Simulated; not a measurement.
# I2Tm2Zr2, a composed functional: a self-consistent calculation at fixed positions

Program: an electronic-structure code (development build), plane waves with its own PAW datasets. The cell is a known structure type with other elements put in, at an estimated volume. It was generated, and needn't be a real material.

## Input

Lengths are in Å, energies in eV and positions fractional. Keys for the starting density, mixing and convergence are left out.

```yaml
crystal:
  lattice:
    - [4.583638, 0.0, 0.0]
    - [2.291819, -7.01976, 0.0]
    - [0.0, 0.0, -5.531132]
  atoms:
    - { symbol: I, position: [0.2152, 0.5696, 0.75] }
    - { symbol: I, position: [0.7848, 0.4304, 0.25] }
    - { symbol: Tm, position: [0.571, 0.858, 0.75] }
    - { symbol: Tm, position: [0.429, 0.142, 0.25] }
    - { symbol: Zr, position: [0.86, 0.28, 0.75] }
    - { symbol: Zr, position: [0.14, 0.72, 0.25] }
kpoints:
  mp_grid: { grid: [4, 3, 3], shift: [0.0, 0.0, 0.5] }
magnetization:
  spin_polarized: false
scf:
  occupations: { method: gaussian, width: 0.0103 }
  lower_state_search: "off"
hamiltonian:
  pseudopotentials: { kind: paw }
  xc: { exchange: slater, correlation: pbe }
total_charge: -1
basis:
  ecutwfc: 420
```

## Result

- Free energy: -47848.1189 eV per cell, -7974.6865 eV per atom (its zero depends on the PAW datasets)
- Energy extrapolated to zero smearing: -47848.1174 eV per cell
- Valence electrons: 105
- k-points at the start of the run: 14
- Spin: not polarised

Electrons near each atom are the smooth valence density's integral over a sphere (radii in Å: I 1.40, Tm 1.40, Zr 1.40). The spheres may overlap, only waves up to 11 Å⁻¹ are summed, and the values aren't ionic charges.

| Atom | Electrons |
|---|---|
| I 1 | 15.21 |
| I 2 | 15.21 |
| Tm 3 | 20.88 |
| Tm 4 | 20.88 |
| Zr 5 | 9.97 |
| Zr 6 | 9.97 |

Long-wave Fourier components of the smooth valence density, as its integral over the cell times exp(-iG·r), in electrons:

| h k l | d, Å | Re | Im |
|---|---|---|---|
| 0 1 0 | 7.020 | -4.69 | 0.00 |
| 1 0 0 | 4.357 | -17.7 | 0.00 |
| 1 1 0 | 4.357 | -17.7 | 0.00 |
| 0 1 1 | 4.345 | -23.7 | 0.00 |
| 0 1 -1 | 4.345 | 23.7 | 0.00 |
| 0 2 0 | 3.510 | -5.67 | 0.00 |
| 1 0 1 | 3.423 | -3.24 | 0.00 |
| 1 0 -1 | 3.423 | 3.24 | 0.00 |
| 1 1 1 | 3.423 | 3.24 | 0.00 |
| 1 1 -1 | 3.423 | -3.24 | 0.00 |
| 1 2 0 | 3.275 | -31.9 | 0.00 |
| 1 -1 0 | 3.275 | -31.9 | 0.00 |
| 0 2 1 | 2.964 | -19.6 | 0.00 |
| 0 2 -1 | 2.964 | 19.6 | 0.00 |

This state isn't known to be the ground state.
